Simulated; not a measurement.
# NdSe2Ni2, r2SCAN: a self-consistent calculation at fixed positions

Program: an electronic-structure code (development build), plane waves with its own PAW datasets. The cell is a known structure type with other elements put in, at an estimated volume. It was generated, and needn't be a real material.

## Input

Lengths are in Å, energies in eV and positions fractional. Keys for the starting density, mixing and convergence are left out.

```yaml
crystal:
  lattice:
    - [0.0, 4.132208, 0.0]
    - [4.132208, 0.0, 0.0]
    - [2.066104, 2.066104, -4.958754]
  atoms:
    - { symbol: Nd, position: [0.0, 0.0, 0.0] }
    - { symbol: Se, position: [0.375, 0.375, 0.25] }
    - { symbol: Se, position: [0.625, 0.625, 0.75] }
    - { symbol: Ni, position: [0.75, 0.25, 0.5] }
    - { symbol: Ni, position: [0.25, 0.75, 0.5] }
kpoints:
  mp_grid: { grid: [5, 5, 4], shift: [0.0, 0.0, 0.5] }
magnetization:
  spin_polarized: false
scf:
  occupations: { method: fermi_dirac, width: 0.0162 }
hamiltonian:
  pseudopotentials: { kind: paw }
  xc: r2scan
basis:
  ecutwfc: 500
```

## Result

- Free energy: -29992.4133 eV per cell, -5998.4827 eV per atom (its zero depends on the PAW datasets)
- Energy extrapolated to zero smearing: -29992.4010 eV per cell
- Valence electrons: 82
- k-points at the start of the run: 50 (the crystal's symmetry wasn't imposed)
- Spin: not polarised

Electrons near each atom are the smooth valence density's integral over a sphere (radii in Å: Nd 1.40, Se 1.40, Ni 1.38). The spheres may overlap, only waves up to 11 Å⁻¹ are summed, and the values aren't ionic charges.

| Atom | Electrons |
|---|---|
| Nd 1 | 11.65 |
| Se 2 | 15.41 |
| Se 3 | 15.41 |
| Ni 4 | 17.83 |
| Ni 5 | 17.83 |

Long-wave Fourier components of the smooth valence density, as its integral over the cell times exp(-iG·r), in electrons:

| h k l | d, Å | Re | Im |
|---|---|---|---|
| 0 0 1 | 4.959 | -22.1 | 0.00 |
| 0 1 0 | 3.814 | -9.08 | 0.00 |
| 0 1 1 | 3.814 | -9.08 | 0.00 |
| 1 0 0 | 3.814 | -9.08 | 0.00 |
| 1 0 1 | 3.814 | -9.08 | 0.00 |
| 1 1 1 | 2.922 | 0.68 | 0.00 |
| 1 -1 0 | 2.922 | 0.68 | 0.00 |
| 0 1 2 | 2.581 | 19.1 | 0.00 |
| 0 1 -1 | 2.581 | 19.1 | 0.00 |
| 1 0 2 | 2.581 | 19.1 | 0.00 |
| 1 0 -1 | 2.581 | 19.1 | 0.00 |
| 1 1 0 | 2.517 | 30.0 | 0.00 |
| 1 1 2 | 2.517 | 30.0 | 0.00 |
| 1 -1 1 | 2.517 | 30.0 | 0.00 |

This state isn't known to be the ground state.
